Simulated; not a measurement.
# Mg2C2O6, PBE: a self-consistent calculation at fixed positions

Program: an electronic-structure code (development build), plane waves with its own PAW datasets. The cell is strained, with displaced atoms. It was generated, and needn't be a real material.

## Input

Lengths are in Å, energies in eV and positions fractional. Keys for the starting density, mixing and convergence are left out.

```yaml
crystal:
  lattice:
    - [4.714919, -0.011475, -0.038465]
    - [-2.367397, 4.04484, 0.030201]
    - [-2.40233, 1.365789, 5.082532]
  atoms:
    - { symbol: Mg, position: [0.000638, 0.026133, 0.97346] }
    - { symbol: Mg, position: [0.503865, 0.51421, 0.516632] }
    - { symbol: C, position: [0.23981, 0.75686, 0.752166] }
    - { symbol: C, position: [0.745705, 0.241838, 0.241522] }
    - { symbol: O, position: [0.517409, 0.751111, 0.771833] }
    - { symbol: O, position: [0.220423, 0.00444, 0.752303] }
    - { symbol: O, position: [0.95377, 0.479851, 0.742835] }
    - { symbol: O, position: [0.501537, 0.263813, 0.255033] }
    - { symbol: O, position: [0.736732, 0.965001, 0.237818] }
    - { symbol: O, position: [0.982149, 0.507444, 0.225121] }
kpoints:
  mp_grid: { grid: [5, 5, 4], shift: [0.5, 0.0, 0.5] }
magnetization:
  spin_polarized: false
scf:
  occupations: { method: fermi_dirac }
  lower_state_search: "off"
hamiltonian:
  pseudopotentials: { kind: paw }
  xc: pbe
basis:
  ecutwfc: 420
```

## Result

- Free energy: -7758.1287 eV per cell, -775.8129 eV per atom (its zero depends on the PAW datasets)
- Energy extrapolated to zero smearing: -7758.1287 eV per cell
- Valence electrons: 64
- k-points at the start of the run: 50
- Spin: not polarised

Electrons near each atom are the smooth valence density's integral over a sphere (radii in Å: Mg 1.40, C 1.06, O 0.95). The spheres may overlap, only waves up to 11 Å⁻¹ are summed, and the values aren't ionic charges.

| Atom | Electrons |
|---|---|
| Mg 1 | 9.41 |
| Mg 2 | 9.22 |
| C 3 | 6.22 |
| C 4 | 6.68 |
| O 5 | 6.02 |
| O 6 | 6.14 |
| O 7 | 6.00 |
| O 8 | 6.07 |
| O 9 | 6.01 |
| O 10 | 6.18 |

Long-wave Fourier components of the smooth valence density, as its integral over the cell times exp(-iG·r), in electrons:

| h k l | d, Å | Re | Im |
|---|---|---|---|
| 0 0 1 | 5.059 | 1.84 | 2.18 |
| 1 -1 -1 | 3.957 | -0.73 | -0.72 |
| 1 0 0 | 3.914 | 0.41 | 2.96 |
| 0 1 0 | 3.898 | -0.33 | -0.01 |
| 1 0 -1 | 3.599 | 1.94 | -1.73 |
| 0 1 1 | 3.573 | 2.49 | -0.02 |
| 1 -1 0 | 3.569 | 3.19 | -0.04 |
| 1 -1 -2 | 2.802 | 23.4 | 0.41 |
| 0 1 -1 | 2.758 | 23.4 | -1.85 |
| 1 0 1 | 2.757 | 24.3 | 1.89 |
| 0 0 2 | 2.530 | -14.2 | -0.08 |
| 1 0 -2 | 2.445 | -1.52 | -2.55 |
| 0 1 2 | 2.433 | -0.57 | 3.81 |
| 1 -1 1 | 2.416 | -0.59 | 3.55 |

This state isn't known to be the ground state.
